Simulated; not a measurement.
# B2Yb2Rh6, RPBE: a self-consistent calculation at fixed positions

Program: an electronic-structure code (development build), plane waves with its own PAW datasets. The cell is strained, with displaced atoms. It was generated, and needn't be a real material.

## Input

Lengths are in Å, energies in eV and positions fractional. Keys for the starting density, mixing and convergence are left out.

```yaml
crystal:
  lattice:
    - [8.345511, 0.028141, 0.065284]
    - [0.014071, 4.082941, -0.11022]
    - [0.032642, -0.11022, 4.131647]
  atoms:
    - { symbol: B, position: [0.227836, 0.447944, 0.527961] }
    - { symbol: B, position: [0.760706, 0.487055, 0.506361] }
    - { symbol: Yb, position: [0.993987, 0.036392, 0.965085] }
    - { symbol: Yb, position: [0.478962, 0.002207, 0.038053] }
    - { symbol: Rh, position: [0.988469, 0.483428, 0.527524] }
    - { symbol: Rh, position: [0.48787, 0.552005, 0.510567] }
    - { symbol: Rh, position: [0.269249, 0.00758, 0.486567] }
    - { symbol: Rh, position: [0.763589, 0.049887, 0.489968] }
    - { symbol: Rh, position: [0.256149, 0.507673, 0.979578] }
    - { symbol: Rh, position: [0.749902, 0.497346, 0.964403] }
kpoints:
  mp_grid: { grid: [2, 5, 4], shift: [0.0, 0.5, 0.5] }
magnetization:
  spin_polarized: false
scf:
  occupations: { method: fermi_dirac, width: 0.0147 }
  lower_state_search: "off"
hamiltonian:
  pseudopotentials: { kind: paw }
  xc: rpbe
basis:
  ecutwfc: 420
```

## Result

- Free energy: -66392.3239 eV per cell, -6639.2324 eV per atom (its zero depends on the PAW datasets)
- Energy extrapolated to zero smearing: -66392.3162 eV per cell
- Valence electrons: 156
- k-points at the start of the run: 20
- Spin: not polarised

Electrons near each atom are the smooth valence density's integral over a sphere (radii in Å: B 1.15, Yb 1.40, Rh 1.40). The spheres may overlap, only waves up to 11 Å⁻¹ are summed, and the values aren't ionic charges.

| Atom | Electrons |
|---|---|
| B 1 | 3.86 |
| B 2 | 4.09 |
| Yb 3 | 22.28 |
| Yb 4 | 22.35 |
| Rh 5 | 16.81 |
| Rh 6 | 16.43 |
| Rh 7 | 16.75 |
| Rh 8 | 16.74 |
| Rh 9 | 16.63 |
| Rh 10 | 16.62 |

Long-wave Fourier components of the smooth valence density, as the integral over the cell of the density times exp(-iG·r), in electrons:

| h k l | d, Å | Re | Im |
|---|---|---|---|
| 1 0 0 | 8.345 | -0.46 | -2.09 |
| 2 0 0 | 4.172 | 7.79 | 16.6 |
| 0 0 1 | 4.127 | 7.00 | 5.94 |
| 0 1 0 | 4.079 | 7.85 | -6.89 |
| 1 0 1 | 3.723 | -2.07 | 7.77 |
| 1 0 -1 | 3.676 | 1.96 | -11.6 |
| 1 1 0 | 3.675 | 2.84 | -12.0 |
| 1 -1 0 | 3.654 | -5.41 | 7.10 |
| 0 1 -1 | 2.982 | 12.3 | 7.15 |
| 2 0 1 | 2.958 | 13.4 | -1.35 |
| 2 1 0 | 2.927 | 15.1 | 8.35 |
| 2 0 -1 | 2.911 | 12.0 | -0.87 |
| 2 -1 0 | 2.906 | 14.0 | 3.62 |
| 0 1 1 | 2.826 | 13.1 | -9.52 |

This state isn't known to be the ground state.
